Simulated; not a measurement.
# Ti4B4O12, PBE +U: a self-consistent calculation at fixed positions

Program: an electronic-structure code (development build), plane waves with its own PAW datasets. The cell is a known structure type with other elements put in, at an estimated volume. It was generated, and needn't be a real material.

## Input

Lengths are in Å, energies in eV and positions fractional. Keys for the starting density, mixing and convergence are left out.

```yaml
crystal:
  lattice:
    - [2.20732481, 1.2743974, 4.57124723]
    - [-2.20732481, 3.82319219, 0.0]
    - [2.20732481, 6.37198698, -4.57124723]
  atoms:
    - { symbol: Ti, position: [0.0, 0.0, 0.0], spin: 1.0 }
    - { symbol: Ti, position: [0.5, 0.0, 0.5], spin: 1.0 }
    - { symbol: Ti, position: [0.0, 0.5, 0.5], spin: 1.0 }
    - { symbol: Ti, position: [0.5, 0.5, 0.0], spin: 1.0 }
    - { symbol: B, position: [0.0, 0.25, 0.25] }
    - { symbol: B, position: [0.5, 0.25, 0.75] }
    - { symbol: B, position: [0.0, 0.75, 0.75] }
    - { symbol: B, position: [0.5, 0.75, 0.25] }
    - { symbol: O, position: [0.15086, 0.94828, 0.40086] }
    - { symbol: O, position: [0.65086, 0.94828, 0.90086] }
    - { symbol: O, position: [0.0, 0.55172, 0.25] }
    - { symbol: O, position: [0.5, 0.55172, 0.75] }
    - { symbol: O, position: [0.34914, 0.25, 0.59914] }
    - { symbol: O, position: [0.84914, 0.25, 0.09914] }
    - { symbol: O, position: [0.34914, 0.05172, 0.09914] }
    - { symbol: O, position: [0.84914, 0.05172, 0.59914] }
    - { symbol: O, position: [0.0, 0.44828, 0.75] }
    - { symbol: O, position: [0.5, 0.44828, 0.25] }
    - { symbol: O, position: [0.15086, 0.75, 0.90086] }
    - { symbol: O, position: [0.65086, 0.75, 0.40086] }
kpoints:
  mp_grid: { grid: [4, 5, 3], shift: [0.5, 0.0, 0.5] }
magnetization:
  spin_polarized: true
scf:
  occupations: { method: fermi_dirac, width: 0.0439 }
hamiltonian:
  pseudopotentials: { kind: paw }
  xc: pbe
  hubbard:
    projectors: all-electron-ortho-atomic
    sites: [{ species: Ti, l: d, u: 7.19, j: 0.81 }]
basis:
  ecutwfc: 420
```

## Result

- Free energy: -17432.6610 eV per cell, -871.6330 eV per atom (its zero depends on the PAW datasets)
- Energy extrapolated to zero smearing: -17432.6610 eV per cell
- Valence electrons: 132
- k-points at the start of the run: 30 (the crystal's symmetry wasn't imposed)
- Spin: collinear
- Total spin moment of the cell: about 4.0 μB

Electrons near each atom are the smooth valence density's integral over a sphere (radii in Å: Ti 1.40, B 1.15, O 0.95). The spheres may overlap, only waves up to 11 Å⁻¹ are summed, and the values aren't ionic charges. The spin moments are the program's own, from other spheres that don't overlap.

| Atom | Electrons | Spin moment, μB |
|---|---|---|
| Ti 1 | 12.35 | 0.68 |
| Ti 2 | 12.35 | 0.68 |
| Ti 3 | 12.35 | 0.68 |
| Ti 4 | 12.35 | 0.68 |
| B 5 | 6.01 | 0.01 |
| B 6 | 6.01 | 0.01 |
| B 7 | 6.01 | 0.01 |
| B 8 | 6.01 | 0.01 |
| O 9 | 6.11 | 0.00 |
| O 10 | 6.11 | 0.00 |
| O 11 | 6.11 | 0.00 |
| O 12 | 6.11 | 0.00 |
| O 13 | 6.11 | 0.00 |
| O 14 | 6.11 | 0.00 |
| O 15 | 6.11 | 0.00 |
| O 16 | 6.11 | 0.00 |
| O 17 | 6.11 | 0.00 |
| O 18 | 6.11 | 0.00 |
| O 19 | 6.11 | 0.00 |
| O 20 | 6.11 | 0.00 |

Long-wave Fourier components of the smooth valence density, as its integral over the cell times exp(-iG·r), in electrons:

| h k l | d, Å | Re | Im |
|---|---|---|---|
| 1 -1 -1 | 3.339 | 18.6 | 0.00 |
| 0 0 2 | 3.339 | 18.7 | 0.00 |
| 1 1 1 | 3.339 | 18.6 | 0.00 |
| 1 1 0 | 3.175 | -0.03 | 0.00 |
| 1 -1 -2 | 3.175 | -0.03 | 0.00 |
| 1 -1 0 | 2.828 | -0.06 | 0.00 |
| 1 1 2 | 2.828 | -0.06 | 0.00 |
| 0 1 -1 | 2.663 | -0.12 | 0.00 |
| 0 1 3 | 2.663 | 0.12 | 0.00 |
| 2 0 -1 | 2.582 | -0.11 | 0.00 |
| 1 1 -1 | 2.553 | 34.9 | 0.00 |
| 2 0 0 | 2.553 | 34.8 | 0.00 |
| 1 -1 -3 | 2.553 | 34.9 | 0.00 |
| 2 0 -2 | 2.286 | -24.1 | 0.00 |

This state isn't known to be the ground state.
